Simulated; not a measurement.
# Ba2MoTeO6, a composed functional: a self-consistent calculation at fixed positions

Program: an electronic-structure code (development build), plane waves with its own PAW datasets. The cell is a known structure type with other elements put in, at an estimated volume. It was generated, and needn't be a real material.

## Input

Lengths are in Å, energies in eV and positions fractional. Keys for the starting density, mixing and convergence are left out.

```yaml
crystal:
  lattice:
    - [0.0, 4.183564, 4.183564]
    - [4.183564, 0.0, 4.183564]
    - [4.183564, 4.183564, 0.0]
  atoms:
    - { symbol: Ba, position: [0.25, 0.25, 0.25] }
    - { symbol: Ba, position: [0.75, 0.75, 0.75] }
    - { symbol: Mo, position: [0.5, 0.5, 0.5] }
    - { symbol: Te, position: [0.0, 0.0, 0.0] }
    - { symbol: O, position: [0.7568, 0.2432, 0.2432] }
    - { symbol: O, position: [0.2432, 0.7568, 0.2432] }
    - { symbol: O, position: [0.2432, 0.7568, 0.7568] }
    - { symbol: O, position: [0.7568, 0.2432, 0.7568] }
    - { symbol: O, position: [0.2432, 0.2432, 0.7568] }
    - { symbol: O, position: [0.7568, 0.7568, 0.2432] }
kpoints:
  mp_grid: { grid: [2, 2, 2], shift: [0, 0, 0] }
magnetization:
  spin_polarized: false
scf:
  occupations: { method: fermi_dirac }
hamiltonian:
  pseudopotentials: { kind: paw }
  xc: { preset: r2scan0, exx: 0.18 }
basis:
  ecutwfc: 500
```

## Result

The hybrid ran on the mesh above. Its free energy and density were then corrected to a 4×4×4 mesh, by adding the change that an r2SCAN run showed between the two meshes.

- Free energy: -27303.4535 eV per cell, -2730.3454 eV per atom (its zero depends on the PAW datasets)
- Valence electrons: 86
- k-points at the start of the run: 3
- Spin: not polarised

Electrons near each atom are the smooth valence density's integral over a sphere (radii in Å: Ba 1.40, Mo 1.40, Te 1.40, O 0.95). The spheres may overlap, only waves up to 11 Å⁻¹ are summed, and the values aren't ionic charges.

| Atom | Electrons |
|---|---|
| Ba 1 | 7.35 |
| Ba 2 | 7.35 |
| Mo 3 | 12.54 |
| Te 4 | 14.60 |
| O 5 | 5.73 |
| O 6 | 5.73 |
| O 7 | 5.73 |
| O 8 | 5.73 |
| O 9 | 5.73 |
| O 10 | 5.73 |

Long-wave Fourier components of the smooth valence density, as its integral over the cell times exp(-iG·r), in electrons:

| h k l | d, Å | Re | Im |
|---|---|---|---|
| 0 0 1 | 4.831 | 3.07 | 0.00 |
| 0 1 0 | 4.831 | 3.07 | 0.00 |
| 1 0 0 | 4.831 | 3.07 | 0.00 |
| 1 1 1 | 4.831 | 3.07 | 0.00 |
| 0 1 1 | 4.184 | 21.0 | 0.00 |
| 1 0 1 | 4.184 | 21.0 | 0.00 |
| 1 1 0 | 4.184 | 21.0 | 0.00 |
| 0 1 -1 | 2.958 | 14.2 | 0.00 |
| 1 0 -1 | 2.958 | 14.2 | 0.00 |
| 1 1 2 | 2.958 | 14.2 | 0.00 |
| 1 2 1 | 2.958 | 14.2 | 0.00 |
| 1 -1 0 | 2.958 | 14.2 | 0.00 |
| 2 1 1 | 2.958 | 14.2 | 0.00 |
| 0 1 2 | 2.523 | 1.28 | 0.00 |

This state isn't known to be the ground state.
